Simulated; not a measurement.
# AgBi, a composed functional: a self-consistent calculation at fixed positions

Program: an electronic-structure code (development build), plane waves with its own PAW datasets. The cell is a known structure type with other elements put in, at an estimated volume. It was generated, and needn't be a real material.

## Input

Lengths are in Å, energies in eV and positions fractional. Keys for the starting density, mixing and convergence are left out.

```yaml
crystal:
  lattice:
    - [0.0, 2.875918, 2.875918]
    - [2.875918, 0.0, 2.875918]
    - [2.875918, 2.875918, 0.0]
  atoms:
    - { symbol: Ag, position: [0.5, 0.5, 0.5] }
    - { symbol: Bi, position: [0.0, 0.0, 0.0] }
kpoints:
  mp_grid: { grid: [5, 5, 5], shift: [0.0, 0.0, 0.0] }
magnetization:
  spin_polarized: false
scf:
  occupations: { method: gaussian, width: 0.2315 }
  lower_state_search: "off"
hamiltonian:
  pseudopotentials: { kind: paw }
  xc: { exchange: r2scan, correlation: pbe }
basis:
  ecutwfc: 500
```

## Result

- Free energy: -20012.2577 eV per cell, -10006.1288 eV per atom (its zero depends on the PAW datasets)
- Energy extrapolated to zero smearing: -20012.2441 eV per cell
- Valence electrons: 34
- k-points at the start of the run: 10
- Spin: not polarised

Electrons near each atom are the smooth valence density's integral over a sphere (radii in Å: Ag 1.40, Bi 1.40). The spheres may overlap, only waves up to 11 Å⁻¹ are summed, and the values aren't ionic charges.

| Atom | Electrons |
|---|---|
| Ag 1 | 18.17 |
| Bi 2 | 12.87 |

Long-wave Fourier components of the smooth valence density, as its integral over the cell times exp(-iG·r), in electrons:

| h k l | d, Å | Re | Im |
|---|---|---|---|
| 0 1 0 | 3.321 | -4.80 | 0.00 |
| 1 0 0 | 3.321 | -4.80 | 0.00 |
| 1 1 1 | 3.321 | -4.80 | 0.00 |
| 0 0 1 | 3.321 | -4.80 | 0.00 |
| 0 1 1 | 2.876 | 19.7 | 0.00 |
| 1 0 1 | 2.876 | 19.7 | 0.00 |
| 1 1 0 | 2.876 | 19.7 | 0.00 |
| 1 -1 0 | 2.034 | 13.1 | 0.00 |
| 0 1 -1 | 2.034 | 13.1 | 0.00 |
| 1 0 -1 | 2.034 | 13.1 | 0.00 |
| 1 2 1 | 2.034 | 13.1 | 0.00 |
| 2 1 1 | 2.034 | 13.1 | 0.00 |
| 1 1 2 | 2.034 | 13.1 | 0.00 |
| 0 1 2 | 1.734 | -3.47 | 0.00 |

This state isn't known to be the ground state.
